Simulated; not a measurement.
# Ni16SiSn7Mn8, a composed functional: a self-consistent calculation at fixed positions

Program: an electronic-structure code (development build), plane waves with its own PAW datasets. The cell is a crystal's, with a point defect. It was generated, and needn't be a real material.

## Input

Lengths are in Å, energies in eV and positions fractional. Keys for the starting density, mixing and convergence are left out.

```yaml
crystal:
  lattice:
    - [-0.008017, 5.960837, 5.983465]
    - [5.992591, 0.013794, 5.961654]
    - [6.004488, -0.017931, -5.973551]
  atoms:
    - { symbol: Ni, position: [0.253855, 0.119983, 0.124248] }
    - { symbol: Ni, position: [0.25089, 0.625685, 0.126599] }
    - { symbol: Ni, position: [0.752639, 0.122695, 0.129773] }
    - { symbol: Ni, position: [0.252666, 0.128535, 0.621579] }
    - { symbol: Ni, position: [0.745455, 0.628527, 0.126656] }
    - { symbol: Ni, position: [0.253307, 0.630471, 0.623444] }
    - { symbol: Ni, position: [0.749291, 0.124293, 0.622175] }
    - { symbol: Ni, position: [0.743416, 0.620744, 0.617463] }
    - { symbol: Ni, position: [0.745427, 0.378464, 0.371922] }
    - { symbol: Ni, position: [0.745665, 0.88031, 0.371901] }
    - { symbol: Ni, position: [0.246934, 0.371058, 0.3763] }
    - { symbol: Ni, position: [0.750005, 0.371032, 0.873946] }
    - { symbol: Ni, position: [0.239792, 0.880782, 0.367147] }
    - { symbol: Ni, position: [0.751693, 0.87645, 0.871474] }
    - { symbol: Ni, position: [0.244683, 0.381167, 0.878119] }
    - { symbol: Ni, position: [0.250371, 0.874631, 0.877948] }
    - { symbol: Si, position: [0.507515, 0.239465, 0.253448] }
    - { symbol: Sn, position: [0.502334, 0.744705, 0.252535] }
    - { symbol: Sn, position: [0.992886, 0.251025, 0.243394] }
    - { symbol: Sn, position: [0.498542, 0.245653, 0.747305] }
    - { symbol: Sn, position: [0.006902, 0.747616, 0.245398] }
    - { symbol: Sn, position: [0.502654, 0.749228, 0.749347] }
    - { symbol: Sn, position: [0.999255, 0.254838, 0.749265] }
    - { symbol: Sn, position: [0.004049, 0.738932, 0.751757] }
    - { symbol: Mn, position: [0.007455, 0.997129, 0.00329] }
    - { symbol: Mn, position: [0.002515, 0.500013, 0.001993] }
    - { symbol: Mn, position: [0.49563, 0.999377, 0.995806] }
    - { symbol: Mn, position: [0.999016, 0.00136, 0.503252] }
    - { symbol: Mn, position: [0.501759, 0.502747, 0.996753] }
    - { symbol: Mn, position: [0.012983, 0.489866, 0.509412] }
    - { symbol: Mn, position: [0.501088, 0.995511, 0.502013] }
    - { symbol: Mn, position: [0.501498, 0.500241, 0.504427] }
kpoints:
  mp_grid: { grid: [3, 3, 3], shift: [0.0, 0.0, 0.0] }
magnetization:
  spin_polarized: false
scf:
  occupations: { method: fermi_dirac }
  lower_state_search: "off"
hamiltonian:
  pseudopotentials: { kind: paw }
  xc: { exchange: r2scan, correlation: pbe }
basis:
  ecutwfc: 500
```

## Result

- Free energy: -167638.4412 eV per cell, -5238.7013 eV per atom (its zero depends on the PAW datasets)
- Energy extrapolated to zero smearing: -167637.3962 eV per cell
- Valence electrons: 510
- k-points at the start of the run: 14
- Spin: not polarised

Electrons near each atom are the smooth valence density's integral over a sphere (radii in Å: Ni 1.38, Si 1.40, Sn 1.40, Mn 1.40). The spheres may overlap, only waves up to 11 Å⁻¹ are summed, and the values aren't ionic charges.

| Atom | Electrons |
|---|---|
| Ni 1 | 17.86 |
| Ni 2 | 17.89 |
| Ni 3 | 17.86 |
| Ni 4 | 17.96 |
| Ni 5 | 17.90 |
| Ni 6 | 17.91 |
| Ni 7 | 17.84 |
| Ni 8 | 17.98 |
| Ni 9 | 17.87 |
| Ni 10 | 17.83 |
| Ni 11 | 17.87 |
| Ni 12 | 17.94 |
| Ni 13 | 17.94 |
| Ni 14 | 17.94 |
| Ni 15 | 17.92 |
| Ni 16 | 17.90 |
| Si 17 | 3.35 |
| Sn 18 | 12.65 |
| Sn 19 | 12.62 |
| Sn 20 | 12.60 |
| Sn 21 | 12.60 |
| Sn 22 | 12.60 |
| Sn 23 | 12.61 |
| Sn 24 | 12.60 |
| Mn 25 | 14.63 |
| Mn 26 | 14.56 |
| Mn 27 | 14.57 |
| Mn 28 | 14.57 |
| Mn 29 | 14.58 |
| Mn 30 | 14.59 |
| Mn 31 | 14.59 |
| Mn 32 | 14.60 |

Long-wave Fourier components of the smooth valence density, as its integral over the cell times exp(-iG·r), in electrons:

| h k l | d, Å | Re | Im |
|---|---|---|---|
| 1 0 -1 | 6.912 | 1.68 | 8.15 |
| 1 1 0 | 6.900 | 1.33 | -11.1 |
| 0 0 1 | 6.885 | -0.16 | 8.32 |
| 0 1 0 | 6.879 | 0.14 | 9.14 |
| 0 1 1 | 5.998 | 9.98 | 0.03 |
| 1 1 -1 | 5.968 | 10.4 | 2.15 |
| 1 0 0 | 5.945 | 8.01 | -1.67 |
| 1 0 -2 | 4.235 | -8.13 | -2.65 |
| 1 2 0 | 4.226 | -8.16 | 4.69 |
| 1 -1 -1 | 4.224 | -8.43 | 0.11 |
| 2 1 -1 | 4.223 | -8.14 | 1.64 |
| 1 1 1 | 4.221 | -8.26 | -2.62 |
| 0 1 -1 | 4.200 | -8.32 | 5.08 |
| 1 -1 -2 | 3.617 | 3.91 | -6.99 |

This state isn't known to be the ground state.
